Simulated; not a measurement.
# InLu3N, LDA with spin-orbit coupling: a self-consistent calculation at fixed positions

Program: an electronic-structure code (development build), plane waves with its own PAW datasets. The cell is strained, with displaced atoms. It was generated, and needn't be a real material.

## Input

Lengths are in Å, energies in eV and positions fractional. Keys for the starting density, mixing and convergence are left out.

```yaml
crystal:
  lattice:
    - [4.582705, 0.02364, 0.028325]
    - [0.02364, 4.681277, -0.023369]
    - [0.028325, -0.023369, 4.782795]
  atoms:
    - { symbol: In, position: [0.005464, 0.975147, 0.989096] }
    - { symbol: Lu, position: [0.496801, 0.475704, 0.978477] }
    - { symbol: Lu, position: [0.009465, 0.498264, 0.514238] }
    - { symbol: Lu, position: [0.546773, 0.058931, 0.498275] }
    - { symbol: "N", position: [0.554934, 0.586254, 0.516832] }
kpoints:
  mp_grid: { grid: [4, 4, 4], shift: [0.5, 0.5, 0.5] }
magnetization:
  noncollinear: true
  spin_orbit: true
scf:
  occupations: { method: fermi_dirac }
hamiltonian:
  pseudopotentials: { kind: paw_fr }
  xc: lda
basis:
  ecutwfc: 420
```

## Result

- Free energy: -49365.2451 eV per cell, -9873.0490 eV per atom (its zero depends on the PAW datasets)
- Energy extrapolated to zero smearing: -49365.1914 eV per cell
- Valence electrons: 93
- k-points at the start of the run: 32
- Spin: spinor wavefunctions, with every site's spin moment under 0.01 μB

Electrons near each atom are the smooth valence density's integral over a sphere (radii in Å: In 1.40, Lu 1.40, N 1.02). The spheres may overlap, only waves up to 11 Å⁻¹ are summed, and the values aren't ionic charges.

| Atom | Electrons |
|---|---|
| In 1 | 11.60 |
| Lu 2 | 23.02 |
| Lu 3 | 23.14 |
| Lu 4 | 23.10 |
| N 5 | 4.88 |

Long-wave Fourier components of the smooth valence density, as its integral over the cell times exp(-iG·r), in electrons:

| h k l | d, Å | Re | Im |
|---|---|---|---|
| 0 0 1 | 4.782 | -15.2 | 5.69 |
| 0 1 0 | 4.681 | -15.7 | -7.21 |
| 1 0 0 | 4.582 | -13.8 | 5.49 |
| 0 1 -1 | 3.362 | -5.34 | 7.48 |
| 1 0 1 | 3.329 | -6.84 | -6.57 |
| 0 1 1 | 3.329 | -5.25 | -0.62 |
| 1 1 0 | 3.292 | -4.03 | 13.2 |
| 1 0 -1 | 3.289 | -7.03 | -5.61 |
| 1 -1 0 | 3.258 | -6.51 | -3.31 |
| 1 1 1 | 2.714 | 49.1 | -3.14 |
| 1 -1 1 | 2.712 | 51.7 | -2.23 |
| 1 1 -1 | 2.709 | 49.4 | -6.19 |
| 1 -1 -1 | 2.673 | 50.8 | -5.54 |
| 0 0 2 | 2.391 | 52.0 | 1.84 |

This state isn't known to be the ground state.
